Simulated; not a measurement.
# Cs8Pb8F24, a composed functional: a self-consistent calculation at fixed positions

Program: an electronic-structure code (development build), plane waves with its own PAW datasets. The cell is a slab in vacuum. It was generated, and needn't be a real material.

## Input

Lengths are in Å, energies in eV and positions fractional. Keys for the starting density, mixing and convergence are left out.

```yaml
crystal:
  lattice:
    - [6.833774, 0.0, 0.0]
    - [-3.305113, -5.636095, 0.0]
    - [0.0, 0.0, 38.18980447]
  atoms:
    - { symbol: Cs, position: [0.465082, 0.550207, 0.32900752] }
    - { symbol: Cs, position: [0.074296, 0.885757, 0.47543433] }
    - { symbol: Cs, position: [0.726235, 0.192497, 0.61625073] }
    - { symbol: Cs, position: [0.409047, 0.534382, 0.76494837] }
    - { symbol: Cs, position: [0.128791, 0.873183, 0.25190047] }
    - { symbol: Cs, position: [0.752575, 0.121196, 0.40416754] }
    - { symbol: Cs, position: [0.435952, 0.514159, 0.54387243] }
    - { symbol: Cs, position: [0.067749, 0.853651, 0.68852165] }
    - { symbol: Pb, position: [0.817602, 0.211326, 0.29305661] }
    - { symbol: Pb, position: [0.447077, 0.538216, 0.43725201] }
    - { symbol: Pb, position: [0.100257, 0.850451, 0.58445058] }
    - { symbol: Pb, position: [0.696835, 0.139675, 0.72255489] }
    - { symbol: Pb, position: [0.44108, 0.490455, 0.22257249] }
    - { symbol: Pb, position: [0.132484, 0.847869, 0.36243844] }
    - { symbol: Pb, position: [0.761926, 0.188087, 0.51421225] }
    - { symbol: Pb, position: [0.403383, 0.473811, 0.66055014] }
    - { symbol: F, position: [0.119813, 0.390096, 0.2672234] }
    - { symbol: F, position: [0.819718, 0.736696, 0.41024436] }
    - { symbol: F, position: [0.454365, 0.070415, 0.55451526] }
    - { symbol: F, position: [0.101875, 0.392209, 0.69910157] }
    - { symbol: F, position: [0.890637, 0.95072, 0.33939533] }
    - { symbol: F, position: [0.536776, 0.289131, 0.47629921] }
    - { symbol: F, position: [0.181033, 0.640173, 0.63214493] }
    - { symbol: F, position: [0.835419, 0.978744, 0.77742751] }
    - { symbol: F, position: [0.590577, 0.890603, 0.24772286] }
    - { symbol: F, position: [0.265248, 0.208383, 0.39778788] }
    - { symbol: F, position: [0.891937, 0.511287, 0.53754142] }
    - { symbol: F, position: [0.541081, 0.851255, 0.68565437] }
    - { symbol: F, position: [0.690491, 0.400735, 0.26176482] }
    - { symbol: F, position: [0.304633, 0.708378, 0.40888958] }
    - { symbol: F, position: [0.982239, 0.077218, 0.5544557] }
    - { symbol: F, position: [0.597192, 0.433485, 0.69483923] }
    - { symbol: F, position: [0.464657, 0.04999, 0.32089894] }
    - { symbol: F, position: [0.054097, 0.366701, 0.47019135] }
    - { symbol: F, position: [0.747301, 0.719473, 0.6143599] }
    - { symbol: F, position: [0.340128, 0.008663, 0.75744462] }
    - { symbol: F, position: [0.908338, 0.500494, 0.3319394] }
    - { symbol: F, position: [0.522756, 0.831172, 0.4837174] }
    - { symbol: F, position: [0.177139, 0.146984, 0.62379643] }
    - { symbol: F, position: [0.878079, 0.493614, 0.77144715] }
kpoints:
  mp_grid: { grid: [3, 3, 1], shift: [0.5, 0.0, 0.0] }
magnetization:
  spin_polarized: false
scf:
  occupations: { method: fermi_dirac }
  lower_state_search: "off"
hamiltonian:
  pseudopotentials: { kind: paw }
  xc: { exchange: { slater: 0.39, rpbe: 0.61 }, correlation: lda }
efield:
  axis: 3
  dipole_correction: true
basis:
  ecutwfc: 420
```

## Result

- Free energy: -159509.7006 eV per cell, -3987.7425 eV per atom (its zero depends on the PAW datasets)
- Energy extrapolated to zero smearing: -159509.4619 eV per cell
- Valence electrons: 352
- k-points at the start of the run: 5
- Spin: not polarised

Electrons near each atom are the smooth valence density's integral over a sphere (radii in Å: Cs 1.40, Pb 1.40, F 0.96). The spheres may overlap, only waves up to 11 Å⁻¹ are summed, and the values aren't ionic charges.

| Atom | Electrons |
|---|---|
| Cs 1 | 6.71 |
| Cs 2 | 6.71 |
| Cs 3 | 6.71 |
| Cs 4 | 6.69 |
| Cs 5 | 6.69 |
| Cs 6 | 6.72 |
| Cs 7 | 6.71 |
| Cs 8 | 6.71 |
| Pb 9 | 12.08 |
| Pb 10 | 11.92 |
| Pb 11 | 11.87 |
| Pb 12 | 11.78 |
| Pb 13 | 11.81 |
| Pb 14 | 11.85 |
| Pb 15 | 12.02 |
| Pb 16 | 12.06 |
| F 17 | 6.74 |
| F 18 | 6.69 |
| F 19 | 6.71 |
| F 20 | 6.67 |
| F 21 | 6.70 |
| F 22 | 6.68 |
| F 23 | 6.68 |
| F 24 | 6.52 |
| F 25 | 6.64 |
| F 26 | 6.68 |
| F 27 | 6.75 |
| F 28 | 6.72 |
| F 29 | 6.69 |
| F 30 | 6.73 |
| F 31 | 6.69 |
| F 32 | 6.77 |
| F 33 | 6.69 |
| F 34 | 6.67 |
| F 35 | 6.67 |
| F 36 | 6.59 |
| F 37 | 6.72 |
| F 38 | 6.69 |
| F 39 | 6.70 |
| F 40 | 6.51 |

Long-wave Fourier components of the smooth valence density, as its integral over the cell times exp(-iG·r), in electrons:

| h k l | d, Å | Re | Im |
|---|---|---|---|
| 0 0 1 | 38.190 | -187 | 0.56 |
| 0 0 2 | 19.095 | -46.6 | -1.14 |
| 0 0 3 | 12.730 | 46.3 | 1.35 |
| 0 0 4 | 9.547 | 40.1 | 0.73 |
| 0 0 5 | 7.638 | -14.5 | -4.41 |
| 0 0 6 | 6.365 | -25.2 | 1.49 |
| 1 0 0 | 5.895 | -11.0 | 7.27 |
| 1 0 1 | 5.826 | -2.63 | 1.14 |
| 1 0 -1 | 5.826 | -1.60 | 1.00 |
| 1 -1 0 | 5.792 | -3.30 | 8.23 |
| 1 -1 1 | 5.727 | 3.62 | 0.54 |
| 1 -1 -1 | 5.727 | 0.28 | 3.12 |
| 0 1 0 | 5.636 | -4.10 | -7.41 |
| 1 0 2 | 5.633 | 4.12 | -1.43 |

This state isn't known to be the ground state.
